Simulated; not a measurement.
# S8Ge2Sn2Cu4P, PBEsol: a self-consistent calculation at fixed positions

Program: an electronic-structure code (development build), plane waves with its own PAW datasets. The cell is a crystal's, with a point defect. It was generated, and needn't be a real material.

## Input

Lengths are in Å, energies in eV and positions fractional. Keys for the starting density, mixing and convergence are left out.

```yaml
crystal:
  lattice:
    - [-2.88839, 2.78073, 5.313303]
    - [5.557054, -0.007342, -0.110547]
    - [2.873706, 8.938515, -5.631336]
  atoms:
    - { symbol: S, position: [0.314792, 0.403473, 0.074155] }
    - { symbol: S, position: [0.836744, 0.37629, 0.561922] }
    - { symbol: S, position: [0.169003, 0.148737, 0.425486] }
    - { symbol: S, position: [0.639865, 0.142981, 0.93435] }
    - { symbol: S, position: [0.074321, 0.838512, 0.797195] }
    - { symbol: S, position: [0.545981, 0.871611, 0.274839] }
    - { symbol: S, position: [0.441526, 0.568141, 0.705381] }
    - { symbol: S, position: [0.928831, 0.604286, 0.196999] }
    - { symbol: Ge, position: [0.239628, 0.482113, 0.243862] }
    - { symbol: Ge, position: [0.763871, 0.487153, 0.75079] }
    - { symbol: Sn, position: [0.027723, 0.999036, 0.999998] }
    - { symbol: Sn, position: [0.479272, 0.985, 0.485834] }
    - { symbol: Cu, position: [0.132897, 0.250678, 0.631825] }
    - { symbol: Cu, position: [0.660344, 0.274491, 0.114762] }
    - { symbol: Cu, position: [0.406411, 0.776275, 0.885108] }
    - { symbol: Cu, position: [0.878102, 0.70881, 0.387679] }
    - { symbol: P, position: [0.762087, 0.917435, 0.729417] }
kpoints:
  mp_grid: { grid: [3, 4, 2], shift: [0.5, 0.0, 0.0] }
magnetization:
  spin_polarized: false
scf:
  occupations: { method: fermi_dirac }
  lower_state_search: "off"
hamiltonian:
  pseudopotentials: { kind: paw }
  xc: pbesol
basis:
  ecutwfc: 420
```

## Result

- Free energy: -54579.7670 eV per cell, -3210.5745 eV per atom (its zero depends on the PAW datasets)
- Energy extrapolated to zero smearing: -54579.6554 eV per cell
- Valence electrons: 185
- k-points at the start of the run: 14
- Spin: not polarised

Electrons near each atom are the smooth valence density's integral over a sphere (radii in Å: S 1.32, Ge 1.40, Sn 1.40, Cu 1.40, P 1.39). The spheres may overlap, only waves up to 11 Å⁻¹ are summed, and the values aren't ionic charges.

| Atom | Electrons |
|---|---|
| S 1 | 5.44 |
| S 2 | 5.41 |
| S 3 | 5.38 |
| S 4 | 5.52 |
| S 5 | 5.53 |
| S 6 | 5.32 |
| S 7 | 5.53 |
| S 8 | 5.43 |
| Ge 9 | 13.20 |
| Ge 10 | 13.29 |
| Sn 11 | 12.22 |
| Sn 12 | 12.19 |
| Cu 13 | 18.67 |
| Cu 14 | 18.73 |
| Cu 15 | 18.70 |
| Cu 16 | 18.46 |
| P 17 | 4.82 |

Long-wave Fourier components of the smooth valence density, as its integral over the cell times exp(-iG·r), in electrons:

| h k l | d, Å | Re | Im |
|---|---|---|---|
| 0 0 1 | 10.510 | 2.26 | 4.26 |
| 1 0 0 | 5.928 | 1.93 | 3.35 |
| 1 0 -1 | 5.328 | -22.2 | 3.27 |
| 0 0 2 | 5.255 | -3.09 | -0.95 |
| 1 0 1 | 5.013 | -11.0 | 0.11 |
| 1 -1 -1 | 5.008 | -2.79 | -2.85 |
| 1 -1 0 | 4.905 | -4.47 | -2.24 |
| 0 1 0 | 4.846 | -6.30 | -1.17 |
| 0 1 1 | 4.813 | 2.06 | 6.37 |
| 1 -1 -2 | 4.215 | -9.72 | -1.38 |
| 0 1 -1 | 4.080 | 3.21 | -7.59 |
| 1 0 -2 | 4.079 | -3.14 | 4.03 |
| 1 -1 1 | 4.037 | -23.8 | 7.13 |
| 0 1 2 | 4.020 | -23.5 | 6.78 |

This state isn't known to be the ground state.
